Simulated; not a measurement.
# BiN2Lu2, a composed functional: a self-consistent calculation at fixed positions

Program: an electronic-structure code (development build), plane waves with its own PAW datasets. The cell is a known structure type with other elements put in, then strained and with its atoms displaced. It was generated, and needn't be a real material.

## Input

Lengths are in Å, energies in eV and positions fractional. Keys for the starting density, mixing and convergence are left out.

```yaml
crystal:
  lattice:
    - [-0.033053, 3.955126, -0.009594]
    - [3.990872, -0.033053, -0.029683]
    - [2.028515, 1.97707, -6.464131]
  atoms:
    - { symbol: Bi, position: [0.983536, 0.995189, 0.008351] }
    - { symbol: "N", position: [0.249113, 0.736091, 0.498145] }
    - { symbol: "N", position: [0.73202, 0.222406, 0.518677] }
    - { symbol: Lu, position: [0.364464, 0.356039, 0.306314] }
    - { symbol: Lu, position: [0.680689, 0.652429, 0.714562] }
kpoints:
  mp_grid: { grid: [5, 5, 3], shift: [0.5, 0.5, 0.0] }
magnetization:
  spin_polarized: false
scf:
  occupations: { method: gaussian, width: 0.0303 }
  lower_state_search: "off"
hamiltonian:
  pseudopotentials: { kind: paw }
  xc:
    exchange: { pbe: { weight: 1.0, kappa: 0.766, mu: 0.18 } }
    correlation: lda
basis:
  ecutwfc: 420
```

## Result

- Free energy: -42723.0051 eV per cell, -8544.6010 eV per atom (its zero depends on the PAW datasets)
- Energy extrapolated to zero smearing: -42723.0031 eV per cell
- Valence electrons: 75
- k-points at the start of the run: 38
- Spin: not polarised

Electrons near each atom are the smooth valence density's integral over a sphere (radii in Å: Bi 1.40, N 1.02, Lu 1.40). The spheres may overlap, only waves up to 11 Å⁻¹ are summed, and the values aren't ionic charges.

| Atom | Electrons |
|---|---|
| Bi 1 | 12.93 |
| N 2 | 4.68 |
| N 3 | 4.68 |
| Lu 4 | 22.91 |
| Lu 5 | 22.91 |

Long-wave Fourier components of the smooth valence density, as its integral over the cell times exp(-iG·r), in electrons:

| h k l | d, Å | Re | Im |
|---|---|---|---|
| 0 0 1 | 6.444 | -9.46 | 0.67 |
| 0 1 1 | 3.828 | -13.0 | 1.94 |
| 0 1 0 | 3.795 | -12.8 | 0.96 |
| 1 0 1 | 3.786 | -14.7 | 5.69 |
| 1 0 0 | 3.775 | -11.5 | 3.98 |
| 0 0 2 | 3.222 | -14.0 | 2.27 |
| 0 1 2 | 2.946 | 38.6 | -5.62 |
| 1 0 2 | 2.917 | 38.0 | -8.38 |
| 1 0 -1 | 2.902 | 40.6 | -1.19 |
| 0 1 -1 | 2.902 | 38.5 | 1.72 |
| 1 -1 0 | 2.833 | 33.7 | -2.81 |
| 1 1 1 | 2.786 | 32.6 | -7.96 |
| 1 -1 -1 | 2.600 | 1.83 | 1.25 |
| 1 -1 1 | 2.586 | 5.63 | 0.64 |

This state isn't known to be the ground state.
